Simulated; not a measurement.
# Ca2H2I2, r2SCAN: a self-consistent calculation at fixed positions

Program: an electronic-structure code (development build), plane waves with its own PAW datasets. The cell is disordered. It was generated, and needn't be a real material.

## Input

Lengths are in Å, energies in eV and positions fractional. Keys for the starting density, mixing and convergence are left out.

```yaml
crystal:
  lattice:
    - [5.808615, 0.409678, 0.207227]
    - [0.307384, 5.800869, 0.699233]
    - [-0.671667, -1.072213, 4.569157]
  atoms:
    - { symbol: Ca, position: [0.594251, 0.266971, 0.584115] }
    - { symbol: Ca, position: [0.638912, 0.748594, 0.105788] }
    - { symbol: H, position: [0.342981, 0.347901, 0.099328] }
    - { symbol: H, position: [0.763565, 0.844295, 0.638008] }
    - { symbol: I, position: [0.078272, 0.122841, 0.252832] }
    - { symbol: I, position: [0.143714, 0.674858, 0.620301] }
kpoints:
  mp_grid: { grid: [3, 3, 4], shift: [0.5, 0.5, 0.5] }
magnetization:
  spin_polarized: false
scf:
  occupations: { method: fermi_dirac }
  lower_state_search: "off"
hamiltonian:
  pseudopotentials: { kind: paw }
  xc: r2scan
basis:
  ecutwfc: 500
```

## Result

- Free energy: -18733.3302 eV per cell, -3122.2217 eV per atom (its zero depends on the PAW datasets)
- Energy extrapolated to zero smearing: -18733.3286 eV per cell
- Valence electrons: 56
- k-points at the start of the run: 18
- Spin: not polarised

Electrons near each atom are the smooth valence density's integral over a sphere (radii in Å: Ca 1.40, H 0.66, I 1.40). The spheres may overlap, only waves up to 11 Å⁻¹ are summed, and the values aren't ionic charges.

| Atom | Electrons |
|---|---|
| Ca 1 | 8.28 |
| Ca 2 | 8.24 |
| H 3 | 0.55 |
| H 4 | 0.60 |
| I 5 | 15.12 |
| I 6 | 15.13 |

Long-wave Fourier components of the smooth valence density, as its integral over the cell times exp(-iG·r), in electrons:

| h k l | d, Å | Re | Im |
|---|---|---|---|
| 0 1 0 | 5.774 | 2.87 | 2.84 |
| 1 0 0 | 5.745 | 9.60 | -7.66 |
| 0 0 1 | 4.680 | -10.5 | -4.84 |
| 1 1 0 | 4.326 | 7.63 | 1.86 |
| 1 -1 0 | 3.859 | 3.44 | 0.04 |
| 1 0 -1 | 3.841 | -5.76 | 12.1 |
| 0 1 -1 | 3.833 | 13.2 | 14.1 |
| 0 1 1 | 3.466 | -5.57 | -9.39 |
| 1 1 -1 | 3.464 | 12.3 | -18.5 |
| 1 0 1 | 3.448 | -3.34 | 1.16 |
| 1 -1 -1 | 2.985 | 4.48 | 28.3 |
| 1 -1 1 | 2.970 | 21.1 | -12.3 |
| 1 1 1 | 2.951 | -29.0 | -8.81 |
| 0 2 0 | 2.887 | -16.7 | -15.2 |

This state isn't known to be the ground state.
